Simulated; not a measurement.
# C4La2B4, r2SCAN: a self-consistent calculation at fixed positions

Program: an electronic-structure code (development build), plane waves with its own PAW datasets. The cell is a slab in vacuum. It was generated, and needn't be a real material.

## Input

Lengths are in Å, energies in eV and positions fractional. Keys for the starting density, mixing and convergence are left out.

```yaml
crystal:
  lattice:
    - [3.701882, 0.0, 0.0]
    - [-0.002802, -3.695021, 0.0]
    - [0.0, 0.0, 14.890373]
  atoms:
    - { symbol: C, position: [0.522258, 0.195318, 0.062419] }
    - { symbol: C, position: [0.842743, 0.50342, 0.324431] }
    - { symbol: C, position: [0.509367, 0.826312, 0.063061] }
    - { symbol: C, position: [0.170698, 0.501609, 0.324791] }
    - { symbol: La, position: [0.996536, 0.01535, 0.449549] }
    - { symbol: La, position: [0.001615, 0.996962, 0.195187] }
    - { symbol: B, position: [0.220388, 0.498182, 0.064112] }
    - { symbol: B, position: [0.492959, 0.229277, 0.324051] }
    - { symbol: B, position: [0.771918, 0.515108, 0.064078] }
    - { symbol: B, position: [0.504993, 0.800777, 0.325139] }
kpoints:
  mp_grid: { grid: [5, 5, 1], shift: [0.5, 0.5, 0.0] }
magnetization:
  spin_polarized: false
scf:
  occupations: { method: fermi_dirac }
  lower_state_search: "off"
hamiltonian:
  pseudopotentials: { kind: paw }
  xc: r2scan
basis:
  ecutwfc: 500
```

## Result

- Free energy: -14161.3521 eV per cell, -1416.1352 eV per atom (its zero depends on the PAW datasets)
- Energy extrapolated to zero smearing: -14161.2756 eV per cell
- Valence electrons: 50
- k-points at the start of the run: 13
- Spin: not polarised

Electrons near each atom are the smooth valence density's integral over a sphere (radii in Å: C 1.06, La 1.40, B 1.15). The spheres may overlap, only waves up to 11 Å⁻¹ are summed, and the values aren't ionic charges.

| Atom | Electrons |
|---|---|
| C 1 | 4.60 |
| C 2 | 4.85 |
| C 3 | 4.57 |
| C 4 | 4.92 |
| La 5 | 8.33 |
| La 6 | 8.39 |
| B 7 | 3.54 |
| B 8 | 3.78 |
| B 9 | 3.89 |
| B 10 | 3.62 |

Long-wave Fourier components of the smooth valence density, as its integral over the cell times exp(-iG·r), in electrons:

| h k l | d, Å | Re | Im |
|---|---|---|---|
| 0 0 1 | 14.890 | 0.09 | -30.6 |
| 0 0 2 | 7.445 | 1.63 | 0.88 |
| 0 0 3 | 4.963 | 4.73 | -10.8 |
| 0 0 4 | 3.723 | -0.48 | -7.51 |
| 1 0 0 | 3.702 | 4.94 | 0.51 |
| 0 1 0 | 3.695 | 4.66 | -0.41 |
| 1 0 1 | 3.592 | -7.11 | -3.60 |
| 1 0 -1 | 3.592 | -7.28 | 4.59 |
| 0 1 1 | 3.586 | -2.18 | -1.43 |
| 0 1 -1 | 3.586 | -2.06 | 2.40 |
| 1 0 2 | 3.315 | -2.48 | 3.18 |
| 1 0 -2 | 3.315 | -3.30 | -2.02 |
| 0 1 2 | 3.310 | 2.24 | -3.22 |
| 0 1 -2 | 3.310 | 1.57 | 2.38 |

This state isn't known to be the ground state.
